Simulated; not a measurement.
# Cr2O2Br2, r2SCAN: a self-consistent calculation at fixed positions

Program: an electronic-structure code (development build), plane waves with its own PAW datasets. The cell matches entry 1534386 of the Crystallography Open Database, at 1.039 times its volume per atom.

## Input

Lengths are in Å, energies in eV and positions fractional. Keys for the starting density, mixing and convergence are left out.

```yaml
crystal:
  lattice:
    - [3.912405, 0.0, 0.0]
    - [0.0, 3.273335, 0.0]
    - [0.0, 0.0, 8.466919]
  atoms:
    - { symbol: Cr, position: [0.25, 0.25, 0.102] }
    - { symbol: Cr, position: [0.75, 0.75, 0.898] }
    - { symbol: O, position: [0.25, 0.75, 0.965] }
    - { symbol: O, position: [0.75, 0.25, 0.035] }
    - { symbol: Br, position: [0.25, 0.75, 0.32] }
    - { symbol: Br, position: [0.75, 0.25, 0.68] }
kpoints:
  mp_grid: { grid: [5, 6, 2], shift: [0.0, 0.0, 0.0] }
magnetization:
  spin_polarized: false
scf:
  occupations: { method: fermi_dirac }
  lower_state_search: "off"
hamiltonian:
  pseudopotentials: { kind: paw }
  xc: r2scan
basis:
  ecutwfc: 500
```

## Result

- Free energy: -13488.9318 eV per cell, -2248.1553 eV per atom (its zero depends on the PAW datasets)
- Energy extrapolated to zero smearing: -13488.7061 eV per cell
- Valence electrons: 54
- k-points at the start of the run: 24
- Spin: not polarised

Electrons near each atom are the smooth valence density's integral over a sphere (radii in Å: Cr 1.40, O 0.95, Br 1.40). The spheres may overlap, only waves up to 11 Å⁻¹ are summed, and the values aren't ionic charges.

| Atom | Electrons |
|---|---|
| Cr 1 | 13.67 |
| Cr 2 | 13.67 |
| O 3 | 5.73 |
| O 4 | 5.73 |
| Br 5 | 6.15 |
| Br 6 | 6.15 |

Long-wave Fourier components of the smooth valence density, as its integral over the cell times exp(-iG·r), in electrons:

| h k l | d, Å | Re | Im |
|---|---|---|---|
| 0 0 1 | 8.467 | 26.9 | 0.00 |
| 0 0 2 | 4.234 | 9.90 | 0.00 |
| 1 0 1 | 3.552 | -16.8 | 0.00 |
| 1 0 -1 | 3.552 | 16.8 | 0.00 |
| 0 1 1 | 3.053 | -7.80 | 0.00 |
| 0 1 -1 | 3.053 | 7.80 | 0.00 |
| 1 0 2 | 2.873 | -9.69 | 0.00 |
| 1 0 -2 | 2.873 | 9.69 | 0.00 |
| 0 0 3 | 2.822 | 5.51 | 0.00 |
| 0 1 2 | 2.590 | -22.6 | 0.00 |
| 0 1 -2 | 2.590 | 22.6 | 0.00 |
| 1 1 0 | 2.510 | -4.75 | 0.00 |
| 1 -1 0 | 2.510 | 4.75 | 0.00 |
| 1 1 1 | 2.407 | -6.74 | 0.00 |

This state isn't known to be the ground state.
